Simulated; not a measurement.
# RuHf, r2SCAN with spin-orbit coupling: a self-consistent calculation at fixed positions

Program: an electronic-structure code (development build), plane waves with its own PAW datasets. The cell is a known structure type with other elements put in, then strained and with its atoms displaced. It was generated, and needn't be a real material.

## Input

Lengths are in Å, energies in eV and positions fractional. Keys for the starting density, mixing and convergence are left out.

```yaml
crystal:
  lattice:
    - [3.43749, 0.02301, 0.024328]
    - [0.02301, 3.258412, -0.020199]
    - [0.024328, -0.020199, 3.325967]
  atoms:
    - { symbol: Ru, position: [0.526201, 0.511769, 0.515791] }
    - { symbol: Hf, position: [0.996822, 0.06554, 0.989012] }
kpoints:
  mp_grid: { grid: [5, 6, 5], shift: [0.5, 0.0, 0.5] }
magnetization:
  noncollinear: true
  spin_orbit: true
scf:
  occupations: { method: cold, width: 0.1094 }
hamiltonian:
  pseudopotentials: { kind: paw_fr }
  xc: r2scan
basis:
  ecutwfc: 500
```

## Result

- Free energy: -21593.0989 eV per cell, -10796.5494 eV per atom (its zero depends on the PAW datasets)
- Energy extrapolated to zero smearing: -21593.0982 eV per cell
- Valence electrons: 42
- k-points at the start of the run: 76
- Spin: spinor wavefunctions, with every site's spin moment under 0.01 μB

Electrons near each atom are the smooth valence density's integral over a sphere (radii in Å: Ru 1.40, Hf 1.40). The spheres may overlap, only waves up to 11 Å⁻¹ are summed, and the values aren't ionic charges.

| Atom | Electrons |
|---|---|
| Ru 1 | 15.13 |
| Hf 2 | 23.95 |

Long-wave Fourier components of the smooth valence density, as its integral over the cell times exp(-iG·r), in electrons:

| h k l | d, Å | Re | Im |
|---|---|---|---|
| 1 0 0 | 3.437 | 8.14 | 2.18 |
| 0 0 1 | 3.325 | 7.93 | 2.34 |
| 0 1 0 | 3.258 | 6.38 | -6.59 |
| 1 0 1 | 2.408 | 21.8 | -0.67 |
| 1 1 0 | 2.381 | 20.6 | -7.30 |
| 1 0 -1 | 2.373 | 21.8 | -1.20 |
| 1 -1 0 | 2.348 | 20.2 | 5.31 |
| 0 1 -1 | 2.342 | 19.9 | -6.41 |
| 0 1 1 | 2.313 | 20.3 | -5.97 |
| 1 1 1 | 1.937 | 6.02 | -1.93 |
| 1 -1 1 | 1.935 | 4.99 | 6.62 |
| 1 1 -1 | 1.935 | 5.15 | -4.45 |
| 1 -1 -1 | 1.901 | 5.50 | 4.00 |
| 2 0 0 | 1.718 | 13.9 | -0.98 |

A later search on this cell and these settings reached a lower state, so the state above isn't the ground state.
